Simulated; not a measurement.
# Pt3BPr, PBE: a self-consistent calculation at fixed positions

Program: an electronic-structure code (development build), plane waves with its own PAW datasets. The cell is disordered. It was generated, and needn't be a real material.

## Input

Lengths are in Å, energies in eV and positions fractional. Keys for the starting density, mixing and convergence are left out.

```yaml
crystal:
  lattice:
    - [4.311681, -0.47556, 0.530196]
    - [0.286762, 4.321627, 0.922528]
    - [-0.837639, 0.030554, 4.3291]
  atoms:
    - { symbol: Pt, position: [0.290452, 0.857018, 0.040303] }
    - { symbol: Pt, position: [0.808123, 0.687631, 0.242861] }
    - { symbol: B, position: [0.172699, 0.616463, 0.579646] }
    - { symbol: Pr, position: [0.798739, 0.287567, 0.877201] }
    - { symbol: Pt, position: [0.538042, 0.896623, 0.562185] }
kpoints:
  mp_grid: { grid: [4, 4, 4], shift: [0.5, 0.5, 0.0] }
magnetization:
  spin_polarized: false
scf:
  occupations: { method: fermi_dirac }
  lower_state_search: "off"
hamiltonian:
  pseudopotentials: { kind: paw }
  xc: pbe
basis:
  ecutwfc: 420
```

## Result

- Free energy: -44656.7803 eV per cell, -8931.3561 eV per atom (its zero depends on the PAW datasets)
- Energy extrapolated to zero smearing: -44656.6151 eV per cell
- Valence electrons: 70
- k-points at the start of the run: 32
- Spin: not polarised

Electrons near each atom are the smooth valence density's integral over a sphere (radii in Å: Pt 1.40, B 1.15, Pr 1.40). The spheres may overlap, only waves up to 11 Å⁻¹ are summed, and the values aren't ionic charges.

| Atom | Electrons |
|---|---|
| Pt 1 | 17.55 |
| Pt 2 | 17.84 |
| B 3 | 2.98 |
| Pr 4 | 10.80 |
| Pt 5 | 17.77 |

Long-wave Fourier components of the smooth valence density, as its integral over the cell times exp(-iG·r), in electrons:

| h k l | d, Å | Re | Im |
|---|---|---|---|
| 1 0 0 | 4.360 | -8.59 | 8.99 |
| 0 1 0 | 4.340 | 11.0 | 25.4 |
| 0 0 1 | 4.312 | 5.45 | -5.21 |
| 0 1 1 | 3.416 | 12.9 | 2.07 |
| 1 0 -1 | 3.174 | 4.91 | -1.46 |
| 1 -1 0 | 3.081 | -16.2 | -2.69 |
| 1 1 0 | 3.071 | -9.44 | -15.2 |
| 1 0 1 | 2.968 | 11.2 | -12.8 |
| 0 1 -1 | 2.794 | -13.5 | -5.82 |
| 1 -1 -1 | 2.765 | 6.03 | -0.16 |
| 1 1 1 | 2.619 | 16.0 | 1.12 |
| 1 1 -1 | 2.398 | 13.5 | -12.0 |
| 1 -1 1 | 2.309 | -13.1 | -17.9 |
| 2 0 0 | 2.180 | -8.21 | 6.34 |

This state isn't known to be the ground state.
